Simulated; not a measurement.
# TmSr11O12, PBEsol +U: a self-consistent calculation at fixed positions

Program: an electronic-structure code (development build), plane waves with its own PAW datasets. The cell is a crystal's, with a point defect. It was generated, and needn't be a real material.

## Input

Lengths are in Å, energies in eV and positions fractional. Keys for the starting density, mixing and convergence are left out.

```yaml
crystal:
  lattice:
    - [0.0, 5.20727939, 5.20727939]
    - [5.20727939, 0.0, 5.20727939]
    - [7.81091909, 7.81091909, 0.0]
  atoms:
    - { symbol: Tm, position: [0.0, 0.0, 0.0], spin: 1.0 }
    - { symbol: Sr, position: [0.0, 0.0, 0.333333333] }
    - { symbol: Sr, position: [0.0, 0.0, 0.666666667] }
    - { symbol: Sr, position: [0.0, 0.5, 0.0] }
    - { symbol: Sr, position: [0.0, 0.5, 0.333333333] }
    - { symbol: Sr, position: [0.0, 0.5, 0.666666667] }
    - { symbol: Sr, position: [0.5, 0.0, 0.0] }
    - { symbol: Sr, position: [0.5, 0.0, 0.333333333] }
    - { symbol: Sr, position: [0.5, 0.0, 0.666666667] }
    - { symbol: Sr, position: [0.5, 0.5, 0.0] }
    - { symbol: Sr, position: [0.5, 0.5, 0.333333333] }
    - { symbol: Sr, position: [0.5, 0.5, 0.666666667] }
    - { symbol: O, position: [0.25, 0.25, 0.166666667] }
    - { symbol: O, position: [0.25, 0.25, 0.5] }
    - { symbol: O, position: [0.25, 0.25, 0.833333333] }
    - { symbol: O, position: [0.25, 0.75, 0.166666667] }
    - { symbol: O, position: [0.25, 0.75, 0.5] }
    - { symbol: O, position: [0.25, 0.75, 0.833333333] }
    - { symbol: O, position: [0.75, 0.25, 0.166666667] }
    - { symbol: O, position: [0.75, 0.25, 0.5] }
    - { symbol: O, position: [0.75, 0.25, 0.833333333] }
    - { symbol: O, position: [0.75, 0.75, 0.166666667] }
    - { symbol: O, position: [0.75, 0.75, 0.5] }
    - { symbol: O, position: [0.75, 0.75, 0.833333333] }
kpoints:
  mp_grid: { grid: [3, 3, 2], shift: [0.0, 0.0, 0.5] }
magnetization:
  spin_polarized: true
scf:
  occupations: { method: fermi_dirac, width: 0.0159 }
hamiltonian:
  pseudopotentials: { kind: paw }
  xc: pbesol
  hubbard:
    projectors: all-electron-ortho-atomic
    sites: [{ species: Tm, l: f, u_eff: 2.33 }]
basis:
  ecutwfc: 420
```

## Result

- Free energy: -57975.8412 eV per cell, -2415.6600 eV per atom (its zero depends on the PAW datasets)
- Energy extrapolated to zero smearing: -57975.8412 eV per cell
- Valence electrons: 205
- k-points at the start of the run: 6
- Spin: collinear

Electrons near each atom are the smooth valence density's integral over a sphere (radii in Å: Tm 1.40, Sr 1.40, O 0.95). The spheres may overlap, only waves up to 11 Å⁻¹ are summed, and the values aren't ionic charges. The spin moments are the program's own, from other spheres that don't overlap.

| Atom | Electrons | Spin moment, μB |
|---|---|---|
| Tm 1 | 20.89 | 1.04 |
| Sr 2 | 8.13 | 0.00 |
| Sr 3 | 8.13 | 0.00 |
| Sr 4 | 8.14 | 0.00 |
| Sr 5 | 8.13 | 0.00 |
| Sr 6 | 8.13 | 0.00 |
| Sr 7 | 8.14 | 0.00 |
| Sr 8 | 8.13 | 0.00 |
| Sr 9 | 8.13 | 0.00 |
| Sr 10 | 8.14 | 0.00 |
| Sr 11 | 8.12 | 0.00 |
| Sr 12 | 8.12 | 0.00 |
| O 13 | 5.58 | 0.00 |
| O 14 | 5.58 | 0.00 |
| O 15 | 5.58 | 0.00 |
| O 16 | 5.58 | 0.00 |
| O 17 | 5.58 | 0.00 |
| O 18 | 5.58 | 0.00 |
| O 19 | 5.58 | 0.00 |
| O 20 | 5.58 | 0.00 |
| O 21 | 5.58 | 0.00 |
| O 22 | 5.58 | 0.00 |
| O 23 | 5.58 | 0.00 |
| O 24 | 5.58 | 0.00 |

Eigenvalues of the Hubbard occupation matrices (spin up; spin down):

- Tm 1 4f: 0.99 0.99 0.99 1.00 1.00 1.00 1.00; 0.01 0.98 0.98 0.98 0.99 0.99 0.99

Long-wave Fourier components of the smooth valence density, as its integral over the cell times exp(-iG·r), in electrons:

| h k l | d, Å | Re | Im |
|---|---|---|---|
| 0 0 1 | 9.019 | 12.8 | 0.00 |
| 1 1 1 | 6.378 | 12.6 | 0.00 |
| 1 0 1 | 6.013 | 12.5 | 0.00 |
| 0 1 1 | 6.013 | 12.5 | 0.00 |
| 0 1 0 | 6.013 | 12.6 | 0.00 |
| 1 0 0 | 6.013 | 12.6 | 0.00 |
| 1 1 2 | 5.207 | 12.4 | 0.00 |
| 1 1 0 | 5.207 | 12.4 | 0.00 |
| 0 0 2 | 4.510 | 12.2 | 0.00 |
| 0 1 2 | 4.375 | 12.1 | 0.00 |
| 1 0 2 | 4.375 | 12.1 | 0.00 |
| 0 1 -1 | 4.375 | 12.2 | 0.00 |
| 1 0 -1 | 4.375 | 12.2 | 0.00 |
| 1 1 3 | 3.682 | 11.8 | 0.00 |

This state isn't known to be the ground state. An open f shell has many self-consistent states, and a run often ends in a higher one.
